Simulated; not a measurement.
# Ir2BaIn9, PBE: a self-consistent calculation at fixed positions

Program: an electronic-structure code (development build), plane waves with its own PAW datasets. The cell is disordered. It was generated, and needn't be a real material.

## Input

Lengths are in Å, energies in eV and positions fractional. Keys for the starting density, mixing and convergence are left out.

```yaml
crystal:
  lattice:
    - [7.324609, -0.543041, -1.657723]
    - [-0.015146, 6.578161, -0.584897]
    - [-1.112541, 0.888688, 6.61447]
  atoms:
    - { symbol: Ir, position: [0.884249, 0.370735, 0.26079] }
    - { symbol: Ir, position: [0.182406, 0.119283, 0.942178] }
    - { symbol: Ba, position: [0.514295, 0.374454, 0.812306] }
    - { symbol: In, position: [0.908641, 0.938585, 0.35463] }
    - { symbol: In, position: [0.080549, 0.602383, 0.694688] }
    - { symbol: In, position: [0.254, 0.345602, 0.310209] }
    - { symbol: In, position: [0.535987, 0.085889, 0.284347] }
    - { symbol: In, position: [0.839915, 0.235592, 0.639415] }
    - { symbol: In, position: [0.719869, 0.806598, 0.638965] }
    - { symbol: In, position: [0.57969, 0.857744, 0.964031] }
    - { symbol: In, position: [0.567213, 0.561699, 0.277455] }
    - { symbol: In, position: [0.320035, 0.93324, 0.531957] }
kpoints:
  mp_grid: { grid: [3, 3, 3], shift: [0.5, 0.0, 0.5] }
magnetization:
  spin_polarized: false
scf:
  occupations: { method: fermi_dirac }
  lower_state_search: "off"
hamiltonian:
  pseudopotentials: { kind: paw }
  xc: pbe
basis:
  ecutwfc: 420
```

## Result

- Free energy: -80195.8560 eV per cell, -6682.9880 eV per atom (its zero depends on the PAW datasets)
- Energy extrapolated to zero smearing: -80195.7385 eV per cell
- Valence electrons: 161
- k-points at the start of the run: 14
- Spin: not polarised

Electrons near each atom are the smooth valence density's integral over a sphere (radii in Å: Ir 1.40, Ba 1.40, In 1.40). The spheres may overlap, only waves up to 11 Å⁻¹ are summed, and the values aren't ionic charges.

| Atom | Electrons |
|---|---|
| Ir 1 | 15.79 |
| Ir 2 | 15.68 |
| Ba 3 | 7.47 |
| In 4 | 11.53 |
| In 5 | 11.38 |
| In 6 | 11.58 |
| In 7 | 11.67 |
| In 8 | 11.61 |
| In 9 | 11.62 |
| In 10 | 11.59 |
| In 11 | 11.59 |
| In 12 | 11.51 |

Long-wave Fourier components of the smooth valence density, as its integral over the cell times exp(-iG·r), in electrons:

| h k l | d, Å | Re | Im |
|---|---|---|---|
| 1 0 0 | 6.944 | -3.30 | 9.49 |
| 0 1 0 | 6.592 | 11.9 | -13.9 |
| 0 0 1 | 6.243 | -17.6 | -11.5 |
| 1 0 -1 | 5.901 | -15.6 | -16.7 |
| 1 -1 0 | 4.881 | 3.17 | 8.54 |
| 1 1 0 | 4.687 | -17.4 | -16.3 |
| 0 1 1 | 4.592 | -14.7 | 0.15 |
| 1 -1 -1 | 4.531 | 11.7 | 5.56 |
| 0 1 -1 | 4.476 | 17.6 | -12.9 |
| 1 1 -1 | 4.274 | -4.76 | -11.2 |
| 1 0 1 | 3.951 | -2.96 | -2.12 |
| 2 0 -1 | 3.695 | -6.99 | -14.0 |
| 2 0 0 | 3.472 | -1.50 | -3.18 |
| 1 -1 1 | 3.399 | 12.5 | -4.81 |

This state isn't known to be the ground state.
